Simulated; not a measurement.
# S4Cs2Pd3, PBE: a self-consistent calculation at fixed positions

Program: an electronic-structure code (development build), plane waves with its own PAW datasets. The cell is strained, with displaced atoms. It was generated, and needn't be a real material.

## Input

Lengths are in Å, energies in eV and positions fractional. Keys for the starting density, mixing and convergence are left out.

```yaml
crystal:
  lattice:
    - [3.238631, -0.008464, 5.399976]
    - [3.123873, -7.008581, 0.079756]
    - [3.13094, 0.06299, -5.334813]
  atoms:
    - { symbol: S, position: [0.553458, 0.22319, 0.211207] }
    - { symbol: S, position: [0.230507, 0.196692, 0.581961] }
    - { symbol: S, position: [0.439971, 0.791725, 0.782523] }
    - { symbol: S, position: [0.771193, 0.798104, 0.423569] }
    - { symbol: Cs, position: [0.172531, 0.67868, 0.153353] }
    - { symbol: Cs, position: [0.830204, 0.345139, 0.826234] }
    - { symbol: Pd, position: [0.501054, 0.000342, 0.512148] }
    - { symbol: Pd, position: [0.016262, 0.012213, 0.505012] }
    - { symbol: Pd, position: [0.48638, 0.012386, 0.008887] }
kpoints:
  mp_grid: { grid: [4, 3, 4], shift: [0.0, 0.5, 0.5] }
magnetization:
  spin_polarized: false
scf:
  occupations: { method: fermi_dirac, width: 0.063 }
  lower_state_search: "off"
hamiltonian:
  pseudopotentials: { kind: paw }
  xc: pbe
basis:
  ecutwfc: 420
```

## Result

- Free energy: -35874.5960 eV per cell, -3986.0662 eV per atom (its zero depends on the PAW datasets)
- Energy extrapolated to zero smearing: -35874.5960 eV per cell
- Valence electrons: 96
- k-points at the start of the run: 24
- Spin: not polarised

Electrons near each atom are the smooth valence density's integral over a sphere (radii in Å: S 1.32, Cs 1.40, Pd 1.40). The spheres may overlap, only waves up to 11 Å⁻¹ are summed, and the values aren't ionic charges.

| Atom | Electrons |
|---|---|
| S 1 | 5.43 |
| S 2 | 5.74 |
| S 3 | 5.46 |
| S 4 | 5.45 |
| Cs 5 | 6.69 |
| Cs 6 | 6.69 |
| Pd 7 | 17.51 |
| Pd 8 | 17.60 |
| Pd 9 | 17.73 |

Long-wave Fourier components of the smooth valence density, as the integral over the cell of the density times exp(-iG·r), in electrons:

| h k l | d, Å | Re | Im |
|---|---|---|---|
| 0 1 0 | 7.035 | 47.8 | -2.08 |
| 1 0 -1 | 5.366 | -13.9 | -1.01 |
| 1 0 0 | 5.158 | -17.1 | -2.98 |
| 1 1 0 | 5.130 | -16.3 | -3.33 |
| 0 0 1 | 5.101 | -15.2 | 1.34 |
| 0 1 1 | 5.028 | -16.2 | 0.94 |
| 1 1 -1 | 4.295 | -21.4 | 3.32 |
| 1 -1 -1 | 4.239 | -21.2 | -1.87 |
| 1 -1 0 | 3.590 | -17.9 | -3.35 |
| 0 1 -1 | 3.587 | -19.2 | -0.21 |
| 1 2 0 | 3.562 | -19.2 | -1.64 |
| 0 2 0 | 3.517 | 23.3 | -3.09 |
| 0 2 1 | 3.511 | -18.1 | 1.80 |
| 1 1 1 | 3.184 | 6.19 | 1.92 |

This state isn't known to be the ground state.
